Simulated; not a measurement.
# B2Se4, r2SCAN: a self-consistent calculation at fixed positions

Program: an electronic-structure code (development build), plane waves with its own PAW datasets. The cell is a known structure type with other elements put in, then strained and with its atoms displaced. It was generated, and needn't be a real material.

## Input

Lengths are in Å, energies in eV and positions fractional. Keys for the starting density, mixing and convergence are left out.

```yaml
crystal:
  lattice:
    - [4.60626, 0.041174, -0.030059]
    - [0.049833, 5.572656, -0.009075]
    - [-0.022789, -0.005685, 3.447853]
  atoms:
    - { symbol: B, position: [0.9562, 0.960488, 0.013115] }
    - { symbol: B, position: [0.512797, 0.48609, 0.413899] }
    - { symbol: Se, position: [0.190742, 0.405538, 0.006602] }
    - { symbol: Se, position: [0.743902, 0.686787, 0.002478] }
    - { symbol: Se, position: [0.751815, 0.113116, 0.54473] }
    - { symbol: Se, position: [0.297648, 0.930912, 0.556588] }
kpoints:
  mp_grid: { grid: [4, 3, 5], shift: [0.0, 0.0, 0.0] }
magnetization:
  spin_polarized: false
scf:
  occupations: { method: gaussian, width: 0.0201 }
  lower_state_search: "off"
hamiltonian:
  pseudopotentials: { kind: paw }
  xc: r2scan
basis:
  ecutwfc: 500
```

## Result

- Free energy: -22219.0884 eV per cell, -3703.1814 eV per atom (its zero depends on the PAW datasets)
- Energy extrapolated to zero smearing: -22219.0880 eV per cell
- Valence electrons: 70
- k-points at the start of the run: 31
- Spin: not polarised

Electrons near each atom are the smooth valence density's integral over a sphere (radii in Å: B 1.15, Se 1.40). The spheres may overlap, only waves up to 11 Å⁻¹ are summed, and the values aren't ionic charges.

| Atom | Electrons |
|---|---|
| B 1 | 3.13 |
| B 2 | 2.55 |
| Se 3 | 15.15 |
| Se 4 | 15.51 |
| Se 5 | 15.38 |
| Se 6 | 15.22 |

Long-wave Fourier components of the smooth valence density, as its integral over the cell times exp(-iG·r), in electrons:

| h k l | d, Å | Re | Im |
|---|---|---|---|
| 0 1 0 | 5.572 | 6.20 | 2.22 |
| 1 0 0 | 4.605 | 0.51 | 2.06 |
| 1 1 0 | 3.581 | -8.15 | -0.32 |
| 1 -1 0 | 3.519 | 1.39 | 7.49 |
| 0 0 1 | 3.448 | 1.52 | 5.75 |
| 0 1 -1 | 2.936 | -27.8 | 0.24 |
| 0 1 1 | 2.928 | -27.3 | 13.3 |
| 0 2 0 | 2.786 | 6.90 | 0.69 |
| 1 0 -1 | 2.777 | 7.77 | 1.01 |
| 1 0 1 | 2.743 | 8.45 | -0.45 |
| 1 1 -1 | 2.499 | -25.2 | 1.76 |
| 1 -1 -1 | 2.473 | 22.2 | 10.3 |
| 1 1 1 | 2.469 | -21.9 | 5.94 |
| 1 -1 1 | 2.453 | 23.5 | 1.11 |

This state isn't known to be the ground state.
